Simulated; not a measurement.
# Zn4Ag2Au2, PBE: a self-consistent calculation at fixed positions

Program: an electronic-structure code (development build), plane waves with its own PAW datasets. The cell is strained, with displaced atoms. It was generated, and needn't be a real material.

## Input

Lengths are in Å, energies in eV and positions fractional. Keys for the starting density, mixing and convergence are left out.

```yaml
crystal:
  lattice:
    - [-3.16178, 6.358523, 3.246601]
    - [3.187853, 0.038013, 3.196647]
    - [3.227041, 3.21248, -0.001175]
  atoms:
    - { symbol: Zn, position: [0.133914, 0.365794, 0.218093] }
    - { symbol: Zn, position: [0.630498, 0.899517, 0.23498] }
    - { symbol: Zn, position: [0.355395, 0.123479, 0.761324] }
    - { symbol: Zn, position: [0.865409, 0.614291, 0.810824] }
    - { symbol: Ag, position: [0.986896, 0.047084, 0.957904] }
    - { symbol: Ag, position: [0.492923, 0.484447, 0.066107] }
    - { symbol: Au, position: [0.240102, 0.735962, 0.532613] }
    - { symbol: Au, position: [0.749894, 0.251846, 0.497459] }
kpoints:
  mp_grid: { grid: [3, 5, 5], shift: [0.0, 0.0, 0.5] }
magnetization:
  spin_polarized: false
scf:
  occupations: { method: fermi_dirac }
  lower_state_search: "off"
hamiltonian:
  pseudopotentials: { kind: paw }
  xc: pbe
basis:
  ecutwfc: 420
```

## Result

- Free energy: -54756.6845 eV per cell, -6844.5856 eV per atom (its zero depends on the PAW datasets)
- Energy extrapolated to zero smearing: -54756.6479 eV per cell
- Valence electrons: 124
- k-points at the start of the run: 38
- Spin: not polarised

Electrons near each atom are the smooth valence density's integral over a sphere (radii in Å: Zn 1.40, Ag 1.40, Au 1.40). The spheres may overlap, only waves up to 11 Å⁻¹ are summed, and the values aren't ionic charges.

| Atom | Electrons |
|---|---|
| Zn 1 | 11.28 |
| Zn 2 | 11.23 |
| Zn 3 | 11.23 |
| Zn 4 | 11.32 |
| Ag 5 | 18.19 |
| Ag 6 | 18.14 |
| Au 7 | 17.90 |
| Au 8 | 17.87 |

Long-wave Fourier components of the smooth valence density, as its integral over the cell times exp(-iG·r), in electrons:

| h k l | d, Å | Re | Im |
|---|---|---|---|
| 1 0 0 | 7.385 | 1.39 | 0.09 |
| 0 1 1 | 3.871 | -4.24 | 3.88 |
| 1 0 1 | 3.859 | 5.81 | 11.8 |
| 0 1 0 | 3.845 | -1.00 | -7.65 |
| 0 0 1 | 3.715 | 6.77 | 0.06 |
| 1 1 1 | 3.713 | -1.99 | -2.38 |
| 2 0 0 | 3.693 | -3.87 | 1.65 |
| 1 -1 0 | 3.654 | 1.26 | 4.63 |
| 1 1 0 | 3.210 | 16.0 | 0.16 |
| 1 -1 -1 | 3.200 | 16.3 | 6.04 |
| 2 0 1 | 3.186 | 14.7 | 0.22 |
| 1 0 -1 | 2.956 | -0.63 | -7.25 |
| 2 1 1 | 2.949 | -3.67 | 3.87 |
| 2 -1 0 | 2.901 | -1.04 | 2.81 |

This state isn't known to be the ground state.
